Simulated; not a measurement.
# Pd4Sb4S4, a composed functional: a self-consistent calculation at fixed positions

Program: an electronic-structure code (development build), plane waves with its own PAW datasets. The cell is a known structure type with other elements put in, then strained and with its atoms displaced. It was generated, and needn't be a real material.

## Input

Lengths are in Å, energies in eV and positions fractional. Keys for the starting density, mixing and convergence are left out.

```yaml
crystal:
  lattice:
    - [6.215845, 0.011864, -0.010661]
    - [0.011864, 6.31977, 0.036553]
    - [-0.010661, 0.036553, 6.1404]
  atoms:
    - { symbol: Pd, position: [0.987401, 0.997229, 0.006643] }
    - { symbol: Pd, position: [0.499005, 0.005894, 0.493584] }
    - { symbol: Pd, position: [0.490823, 0.514407, 0.003669] }
    - { symbol: Pd, position: [0.000288, 0.504698, 0.507255] }
    - { symbol: Sb, position: [0.629191, 0.628636, 0.61698] }
    - { symbol: Sb, position: [0.857681, 0.360318, 0.120088] }
    - { symbol: Sb, position: [0.124368, 0.870716, 0.375246] }
    - { symbol: Sb, position: [0.379333, 0.115155, 0.892003] }
    - { symbol: S, position: [0.395653, 0.361179, 0.376964] }
    - { symbol: S, position: [0.1269, 0.63546, 0.871605] }
    - { symbol: S, position: [0.874692, 0.129983, 0.625037] }
    - { symbol: S, position: [0.621573, 0.874866, 0.130894] }
kpoints:
  mp_grid: { grid: [3, 3, 3], shift: [0.0, 0.5, 0.0] }
magnetization:
  spin_polarized: false
scf:
  occupations: { method: gaussian, width: 0.2207 }
  lower_state_search: "off"
hamiltonian:
  pseudopotentials: { kind: paw }
  xc: { exchange: { slater: 0.75, rpbe: 0.25 }, correlation: vwn5 }
basis:
  ecutwfc: 420
```

## Result

- Free energy: -56664.5640 eV per cell, -4722.0470 eV per atom (its zero depends on the PAW datasets)
- Energy extrapolated to zero smearing: -56664.5099 eV per cell
- Valence electrons: 156
- k-points at the start of the run: 14
- Spin: not polarised

Electrons near each atom are the smooth valence density's integral over a sphere (radii in Å: Pd 1.40, Sb 1.40, S 1.32). The spheres may overlap, only waves up to 11 Å⁻¹ are summed, and the values aren't ionic charges.

| Atom | Electrons |
|---|---|
| Pd 1 | 17.51 |
| Pd 2 | 17.50 |
| Pd 3 | 17.45 |
| Pd 4 | 17.44 |
| Sb 5 | 13.13 |
| Sb 6 | 13.09 |
| Sb 7 | 13.14 |
| Sb 8 | 13.08 |
| S 9 | 5.28 |
| S 10 | 5.24 |
| S 11 | 5.23 |
| S 12 | 5.32 |

Long-wave Fourier components of the smooth valence density, as its integral over the cell times exp(-iG·r), in electrons:

| h k l | d, Å | Re | Im |
|---|---|---|---|
| 0 1 0 | 6.319 | 1.86 | 1.67 |
| 1 0 0 | 6.216 | -1.55 | 2.03 |
| 0 0 1 | 6.140 | 0.48 | -2.14 |
| 1 1 0 | 4.440 | 2.15 | -12.8 |
| 0 1 1 | 4.430 | 0.51 | -16.3 |
| 1 -1 0 | 4.423 | -1.73 | -13.8 |
| 0 1 -1 | 4.378 | 2.78 | -11.8 |
| 1 0 -1 | 4.376 | -1.13 | 11.5 |
| 1 0 1 | 4.361 | -0.70 | -11.5 |
| 1 1 1 | 3.608 | 35.3 | -11.4 |
| 1 -1 -1 | 3.607 | 33.7 | -4.36 |
| 1 1 -1 | 3.588 | 34.4 | 10.8 |
| 1 -1 1 | 3.571 | 31.3 | 10.8 |
| 0 2 0 | 3.160 | 45.7 | -3.49 |

This state isn't known to be the ground state.
